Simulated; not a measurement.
# Ba2Cd2Sb2F2, r2SCAN with spin-orbit coupling: a self-consistent calculation at fixed positions

Program: an electronic-structure code (development build), plane waves with its own PAW datasets. The cell matches entry 7026685 of the Crystallography Open Database, at 1.004 times its volume per atom.

## Input

Lengths are in Å, energies in eV and positions fractional. Keys for the starting density, mixing and convergence are left out.

```yaml
crystal:
  lattice:
    - [4.585364, 0.0, 0.0]
    - [0.0, 4.585364, 0.0]
    - [0.0, 0.0, 9.75311]
  atoms:
    - { symbol: Ba, position: [0.25, 0.25, 0.35865] }
    - { symbol: Ba, position: [0.75, 0.75, 0.64135] }
    - { symbol: Cd, position: [0.25, 0.75, 0.0] }
    - { symbol: Cd, position: [0.75, 0.25, 0.0] }
    - { symbol: Sb, position: [0.25, 0.25, 0.81486] }
    - { symbol: Sb, position: [0.75, 0.75, 0.18514] }
    - { symbol: F, position: [0.25, 0.75, 0.5] }
    - { symbol: F, position: [0.75, 0.25, 0.5] }
kpoints:
  mp_grid: { grid: [4, 4, 2], shift: [0.5, 0.5, 0.0] }
magnetization:
  noncollinear: true
  spin_orbit: true
scf:
  occupations: { method: fermi_dirac }
hamiltonian:
  pseudopotentials: { kind: paw_fr }
  xc: r2scan
basis:
  ecutwfc: 500
```

## Result

- Free energy: -43028.8851 eV per cell, -5378.6106 eV per atom (its zero depends on the PAW datasets)
- Energy extrapolated to zero smearing: -43028.8851 eV per cell
- Valence electrons: 104
- k-points at the start of the run: 6
- Spin: spinor wavefunctions, with every site's spin moment under 0.01 μB

Electrons near each atom are the smooth valence density's integral over a sphere (radii in Å: Ba 1.40, Cd 1.40, Sb 1.40, F 0.96). The spheres may overlap, only waves up to 11 Å⁻¹ are summed, and the values aren't ionic charges.

| Atom | Electrons |
|---|---|
| Ba 1 | 7.33 |
| Ba 2 | 7.33 |
| Cd 3 | 18.73 |
| Cd 4 | 18.73 |
| Sb 5 | 13.22 |
| Sb 6 | 13.22 |
| F 7 | 6.73 |
| F 8 | 6.73 |

Long-wave Fourier components of the smooth valence density, as its integral over the cell times exp(-iG·r), in electrons:

| h k l | d, Å | Re | Im |
|---|---|---|---|
| 0 0 1 | 9.753 | 24.6 | 0.00 |
| 0 0 2 | 4.877 | 27.6 | 0.00 |
| 0 1 1 | 4.150 | 12.2 | 0.00 |
| 0 1 -1 | 4.150 | -12.2 | 0.00 |
| 1 0 1 | 4.150 | 12.2 | 0.00 |
| 1 0 -1 | 4.150 | -12.2 | 0.00 |
| 0 1 2 | 3.341 | 22.1 | 0.00 |
| 0 1 -2 | 3.341 | -22.1 | 0.00 |
| 1 0 2 | 3.341 | 22.1 | 0.00 |
| 1 0 -2 | 3.341 | -22.1 | 0.00 |
| 0 0 3 | 3.251 | 5.87 | 0.00 |
| 1 1 0 | 3.242 | 13.1 | 0.00 |
| 1 -1 0 | 3.242 | -13.1 | 0.00 |
| 1 1 1 | 3.077 | 13.5 | 0.00 |

This state isn't known to be the ground state.
